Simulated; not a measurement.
# Ir2Nb2, r2SCAN: a self-consistent calculation at fixed positions

Program: an electronic-structure code (development build), plane waves with its own PAW datasets. The cell is strained, with displaced atoms. It was generated, and needn't be a real material.

## Input

Lengths are in Å, energies in eV and positions fractional. Keys for the starting density, mixing and convergence are left out.

```yaml
crystal:
  lattice:
    - [2.943513, 0.121733, -3.925053]
    - [0.059662, 2.802652, -0.045762]
    - [2.944682, -0.002409, 3.925915]
  atoms:
    - { symbol: Ir, position: [0.006186, 0.012795, 0.00525] }
    - { symbol: Ir, position: [0.504468, 0.018867, 0.506743] }
    - { symbol: Nb, position: [0.022071, 0.542863, 0.543835] }
    - { symbol: Nb, position: [0.527783, 0.494029, 0.009852] }
kpoints:
  mp_grid: { grid: [4, 6, 4], shift: [0.0, 0.5, 0.0] }
magnetization:
  spin_polarized: false
scf:
  occupations: { method: fermi_dirac }
  lower_state_search: "off"
hamiltonian:
  pseudopotentials: { kind: paw }
  xc: r2scan
basis:
  ecutwfc: 500
```

## Result

- Free energy: -33026.7693 eV per cell, -8256.6923 eV per atom (its zero depends on the PAW datasets)
- Energy extrapolated to zero smearing: -33026.7062 eV per cell
- Valence electrons: 60
- k-points at the start of the run: 48
- Spin: not polarised

Electrons near each atom are the smooth valence density's integral over a sphere (radii in Å: Ir 1.40, Nb 1.40). The spheres may overlap, only waves up to 11 Å⁻¹ are summed, and the values aren't ionic charges.

| Atom | Electrons |
|---|---|
| Ir 1 | 16.18 |
| Ir 2 | 16.14 |
| Nb 3 | 11.49 |
| Nb 4 | 11.47 |

Long-wave Fourier components of the smooth valence density, as the integral over the cell of the density times exp(-iG·r), in electrons:

| h k l | d, Å | Re | Im |
|---|---|---|---|
| 0 0 1 | 4.711 | 0.35 | 2.19 |
| 1 0 0 | 4.705 | 0.05 | 0.20 |
| 1 0 -1 | 3.924 | 7.43 | -0.10 |
| 1 0 1 | 2.942 | 7.06 | 2.88 |
| 0 1 0 | 2.800 | 6.32 | -0.43 |
| 1 1 0 | 2.463 | 0.41 | 1.59 |
| 0 1 1 | 2.422 | -0.69 | -2.15 |
| 0 1 -1 | 2.392 | 0.04 | -0.27 |
| 1 0 -2 | 2.392 | -0.41 | 2.06 |
| 2 0 -1 | 2.389 | -0.21 | -1.70 |
| 0 0 2 | 2.355 | 23.8 | -4.28 |
| 2 0 0 | 2.353 | 24.0 | -4.00 |
| 1 -1 0 | 2.352 | -0.05 | -2.02 |
| 1 1 -1 | 2.315 | 23.7 | -2.35 |

This state isn't known to be the ground state.
